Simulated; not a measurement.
# Lu3K3S6, a composed functional: a self-consistent calculation at fixed positions

Program: an electronic-structure code (development build), plane waves with its own PAW datasets. The cell is a slab in vacuum. It was generated, and needn't be a real material.

## Input

Lengths are in Å, energies in eV and positions fractional. Keys for the starting density, mixing and convergence are left out.

```yaml
crystal:
  lattice:
    - [7.498542, 0.0, 0.0]
    - [1.0214, -3.702655, 0.0]
    - [0.0, 0.0, 25.94817689]
  atoms:
    - { symbol: Lu, position: [0.468751, 0.454568, 0.327576] }
    - { symbol: Lu, position: [0.453389, 0.004202, 0.46209735] }
    - { symbol: Lu, position: [0.370518, 0.539996, 0.58064836] }
    - { symbol: K, position: [0.90559, 0.696345, 0.38090155] }
    - { symbol: K, position: [0.894646, 0.301482, 0.51628637] }
    - { symbol: K, position: [0.856158, 0.749426, 0.6413173] }
    - { symbol: S, position: [0.62754, 0.357997, 0.40964148] }
    - { symbol: S, position: [0.570599, 0.868812, 0.54473044] }
    - { symbol: S, position: [0.496785, 0.495404, 0.672424] }
    - { symbol: S, position: [0.283272, 0.074188, 0.34821933] }
    - { symbol: S, position: [0.228701, 0.585445, 0.48571313] }
    - { symbol: S, position: [0.151612, 0.112298, 0.61007238] }
kpoints:
  mp_grid: { grid: [3, 5, 1], shift: [0.5, 0.5, 0.0] }
magnetization:
  spin_polarized: false
scf:
  occupations: { method: gaussian, width: 0.1069 }
  lower_state_search: "off"
hamiltonian:
  pseudopotentials: { kind: paw }
  xc:
    exchange: { pbe: { weight: 1.0, kappa: 0.539, mu: 0.2533 } }
    correlation: lyp
efield:
  axis: 3
  dipole_correction: true
basis:
  ecutwfc: 420
```

## Result

- Free energy: -54335.0631 eV per cell, -4527.9219 eV per atom (its zero depends on the PAW datasets)
- Energy extrapolated to zero smearing: -54335.0488 eV per cell
- Valence electrons: 138
- k-points at the start of the run: 8
- Spin: not polarised

Electrons near each atom are the smooth valence density's integral over a sphere (radii in Å: Lu 1.40, K 1.40, S 1.32). The spheres may overlap, only waves up to 11 Å⁻¹ are summed, and the values aren't ionic charges.

| Atom | Electrons |
|---|---|
| Lu 1 | 23.13 |
| Lu 2 | 23.17 |
| Lu 3 | 23.14 |
| K 4 | 7.87 |
| K 5 | 7.89 |
| K 6 | 7.86 |
| S 7 | 5.59 |
| S 8 | 5.67 |
| S 9 | 5.08 |
| S 10 | 5.52 |
| S 11 | 5.49 |
| S 12 | 5.41 |

Long-wave Fourier components of the smooth valence density, as its integral over the cell times exp(-iG·r), in electrons:

| h k l | d, Å | Re | Im |
|---|---|---|---|
| 0 0 1 | 25.948 | -106 | -11.8 |
| 0 0 2 | 12.974 | 37.0 | 7.12 |
| 0 0 3 | 8.649 | 14.1 | 10.4 |
| 1 0 0 | 7.229 | -53.9 | -21.4 |
| 1 0 1 | 6.963 | 39.2 | 33.5 |
| 1 0 -1 | 6.963 | 39.3 | 1.55 |
| 0 0 4 | 6.487 | -19.7 | -20.9 |
| 1 0 2 | 6.315 | -15.9 | -23.9 |
| 1 0 -2 | 6.315 | -5.01 | 5.86 |
| 1 0 3 | 5.547 | 9.02 | 0.69 |
| 1 0 -3 | 5.547 | -19.0 | 2.95 |
| 0 0 5 | 5.190 | -1.89 | 10.2 |
| 1 0 4 | 4.828 | -18.3 | 14.3 |
| 1 0 -4 | 4.828 | 15.3 | -11.6 |

This state isn't known to be the ground state.
